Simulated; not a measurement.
# Pd4Pu4, r2SCAN: a self-consistent calculation at fixed positions

Program: an electronic-structure code (development build), plane waves with its own PAW datasets. The cell matches entry 2106669 of the Crystallography Open Database, at 1.037 times its volume per atom.

## Input

Lengths are in Å, energies in eV and positions fractional. Keys for the starting density, mixing and convergence are left out.

```yaml
crystal:
  lattice:
    - [7.12271409, 0.0, 0.0]
    - [0.0, 4.60607577, 0.0]
    - [0.0, 0.0, 5.73279277]
  atoms:
    - { symbol: Pd, position: [0.0447, 0.25, 0.651] }
    - { symbol: Pd, position: [0.4553, 0.75, 0.151] }
    - { symbol: Pd, position: [0.5447, 0.25, 0.849] }
    - { symbol: Pd, position: [0.9553, 0.75, 0.349] }
    - { symbol: Pu, position: [0.1795, 0.25, 0.1413] }
    - { symbol: Pu, position: [0.3205, 0.75, 0.6413] }
    - { symbol: Pu, position: [0.6795, 0.25, 0.3587] }
    - { symbol: Pu, position: [0.8205, 0.75, 0.8587] }
kpoints:
  mp_grid: { grid: [3, 4, 3], shift: [0.0, 0.5, 0.5] }
magnetization:
  spin_polarized: false
scf:
  occupations: { method: fermi_dirac }
  lower_state_search: standard
hamiltonian:
  pseudopotentials: { kind: paw }
  xc: r2scan
basis:
  ecutwfc: 500
```

## Result

- Free energy: -88249.1519 eV per cell, -11031.1440 eV per atom (its zero depends on the PAW datasets)
- Energy extrapolated to zero smearing: -88248.7439 eV per cell
- Valence electrons: 136
- k-points at the start of the run: 18 (the crystal's symmetry wasn't imposed)
- Spin: not polarised

Electrons near each atom are the smooth valence density's integral over a sphere (radii in Å: Pd 1.40, Pu 1.40). The spheres may overlap, only waves up to 11 Å⁻¹ are summed, and the values aren't ionic charges.

| Atom | Electrons |
|---|---|
| Pd 1 | 17.40 |
| Pd 2 | 17.40 |
| Pd 3 | 17.40 |
| Pd 4 | 17.40 |
| Pu 5 | 13.18 |
| Pu 6 | 13.18 |
| Pu 7 | 13.18 |
| Pu 8 | 13.18 |

Long-wave Fourier components of the smooth valence density, as the integral over the cell of the density times exp(-iG·r), in electrons:

| h k l | d, Å | Re | Im |
|---|---|---|---|
| 1 0 1 | 4.466 | -21.1 | 0.00 |
| 1 0 -1 | 4.466 | -21.1 | 0.00 |
| 0 1 1 | 3.591 | 14.9 | 0.00 |
| 0 1 -1 | 3.591 | -14.9 | 0.00 |
| 2 0 0 | 3.561 | 21.8 | 0.00 |
| 1 1 1 | 3.206 | -10.4 | 0.00 |
| 1 1 -1 | 3.206 | -10.4 | 0.00 |
| 1 -1 1 | 3.206 | 10.4 | 0.00 |
| 1 -1 -1 | 3.206 | 10.4 | 0.00 |
| 2 0 1 | 3.025 | 2.45 | 0.00 |
| 2 0 -1 | 3.025 | -2.45 | 0.00 |
| 0 0 2 | 2.866 | -20.3 | 0.00 |
| 2 1 0 | 2.817 | -44.6 | 0.00 |
| 2 -1 0 | 2.817 | 44.6 | 0.00 |

This state isn't known to be the ground state.
